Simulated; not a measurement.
# TaCuN2, B3LYP: a self-consistent calculation at fixed positions

Program: an electronic-structure code (development build), plane waves with its own PAW datasets. The cell matches entry 4030363 of the Crystallography Open Database, at 0.996 times its volume per atom.

## Input

Lengths are in Å, energies in eV and positions fractional. Keys for the starting density, mixing and convergence are left out.

```yaml
crystal:
  lattice:
    - [3.132175, 0.0, 0.0]
    - [-1.566088, 2.712548, 0.0]
    - [0.0, -1.808362, 5.805581]
  atoms:
    - { symbol: Ta, position: [0.5, 0.0, 0.5] }
    - { symbol: Cu, position: [0.0, 0.0, 0.0], spin: 1.0 }
    - { symbol: "N", position: [0.119, 0.238, 0.357] }
    - { symbol: "N", position: [0.881, 0.762, 0.643] }
kpoints:
  mp_grid: { grid: [4, 4, 2], shift: [0, 0, 0] }
magnetization:
  spin_polarized: true
scf:
  occupations: { method: fermi_dirac }
hamiltonian:
  pseudopotentials: { kind: paw }
  xc: b3lyp
basis:
  ecutwfc: 420
```

## Result

The hybrid ran on the mesh above. Its free energy and density were then corrected to a 7×7×3 mesh, by adding the change that a BLYP run showed between the two meshes.

- Free energy: -17348.9862 eV per cell, -4337.2465 eV per atom (its zero depends on the PAW datasets)
- Valence electrons: 42
- k-points at the start of the run: 14
- Spin: collinear, with every site's spin moment under 0.01 μB

Electrons near each atom are the smooth valence density's integral over a sphere (radii in Å: Ta 1.40, Cu 1.40, N 1.02). The spheres may overlap, only waves up to 11 Å⁻¹ are summed, and the values aren't ionic charges.

| Atom | Electrons |
|---|---|
| Ta 1 | 12.17 |
| Cu 2 | 18.41 |
| N 3 | 5.28 |
| N 4 | 5.28 |

Long-wave Fourier components of the smooth valence density, as its integral over the cell times exp(-iG·r), in electrons:

| h k l | d, Å | Re | Im |
|---|---|---|---|
| 0 0 1 | 5.806 | 1.34 | 0.00 |
| 0 0 2 | 2.903 | 19.1 | 0.00 |
| 0 1 -1 | 2.680 | 12.9 | 0.00 |
| 1 0 0 | 2.680 | 12.9 | 0.00 |
| 1 -1 0 | 2.680 | 12.9 | 0.00 |
| 1 0 -1 | 2.590 | 19.4 | 0.00 |
| 1 -1 1 | 2.590 | 19.4 | 0.00 |
| 0 1 0 | 2.590 | 19.4 | 0.00 |
| 1 0 1 | 2.302 | 11.9 | 0.00 |
| 1 -1 -1 | 2.302 | 11.9 | 0.00 |
| 0 1 -2 | 2.302 | 11.9 | 0.00 |
| 0 1 1 | 2.140 | 4.07 | 0.00 |
| 1 0 -2 | 2.140 | 4.07 | 0.00 |
| 1 -1 2 | 2.140 | 4.07 | 0.00 |

This state isn't known to be the ground state.
